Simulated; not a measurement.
# Zn2Ag2, r2SCAN: a self-consistent calculation at fixed positions

Program: an electronic-structure code (development build), plane waves with its own PAW datasets. The cell is disordered. It was generated, and needn't be a real material.

## Input

Lengths are in Å, energies in eV and positions fractional. Keys for the starting density, mixing and convergence are left out.

```yaml
crystal:
  lattice:
    - [3.964143, -0.007707, 0.224292]
    - [-0.690887, 4.322714, -0.078357]
    - [-0.00517, 0.680725, 3.927128]
  atoms:
    - { symbol: Zn, position: [0.135319, 0.383641, 0.096789] }
    - { symbol: Zn, position: [0.097429, 0.037923, 0.664877] }
    - { symbol: Ag, position: [0.752462, 0.497038, 0.597186] }
    - { symbol: Ag, position: [0.480287, 0.924525, 0.164483] }
kpoints:
  mp_grid: { grid: [5, 4, 5], shift: [0.0, 0.5, 0.5] }
magnetization:
  spin_polarized: false
scf:
  occupations: { method: fermi_dirac, width: 0.0426 }
  lower_state_search: "off"
hamiltonian:
  pseudopotentials: { kind: paw }
  xc: r2scan
basis:
  ecutwfc: 500
```

## Result

- Free energy: -21858.4981 eV per cell, -5464.6245 eV per atom (its zero depends on the PAW datasets)
- Energy extrapolated to zero smearing: -21858.4933 eV per cell
- Valence electrons: 62
- k-points at the start of the run: 50
- Spin: not polarised

Electrons near each atom are the smooth valence density's integral over a sphere (radii in Å: Zn 1.40, Ag 1.40). The spheres may overlap, only waves up to 11 Å⁻¹ are summed, and the values aren't ionic charges.

| Atom | Electrons |
|---|---|
| Zn 1 | 11.41 |
| Zn 2 | 11.41 |
| Ag 3 | 18.17 |
| Ag 4 | 18.17 |

Long-wave Fourier components of the smooth valence density, as its integral over the cell times exp(-iG·r), in electrons:

| h k l | d, Å | Re | Im |
|---|---|---|---|
| 0 1 0 | 4.264 | 0.55 | -2.20 |
| 0 0 1 | 3.927 | -1.57 | -1.46 |
| 1 0 0 | 3.906 | -0.26 | 0.23 |
| 1 -1 0 | 3.162 | -4.61 | -3.11 |
| 0 1 1 | 3.155 | 10.8 | -7.03 |
| 1 0 1 | 2.888 | -13.2 | -0.23 |
| 0 1 -1 | 2.680 | 2.74 | 4.99 |
| 1 0 -1 | 2.665 | 2.29 | -25.1 |
| 1 1 0 | 2.663 | -12.1 | -23.0 |
| 1 -1 -1 | 2.532 | -24.6 | 3.87 |
| 1 -1 1 | 2.399 | 7.36 | 31.6 |
| 1 1 1 | 2.383 | -6.62 | 24.5 |
| 0 2 0 | 2.132 | 21.0 | 11.3 |
| 1 1 -1 | 2.060 | -16.7 | -5.84 |

This state isn't known to be the ground state.
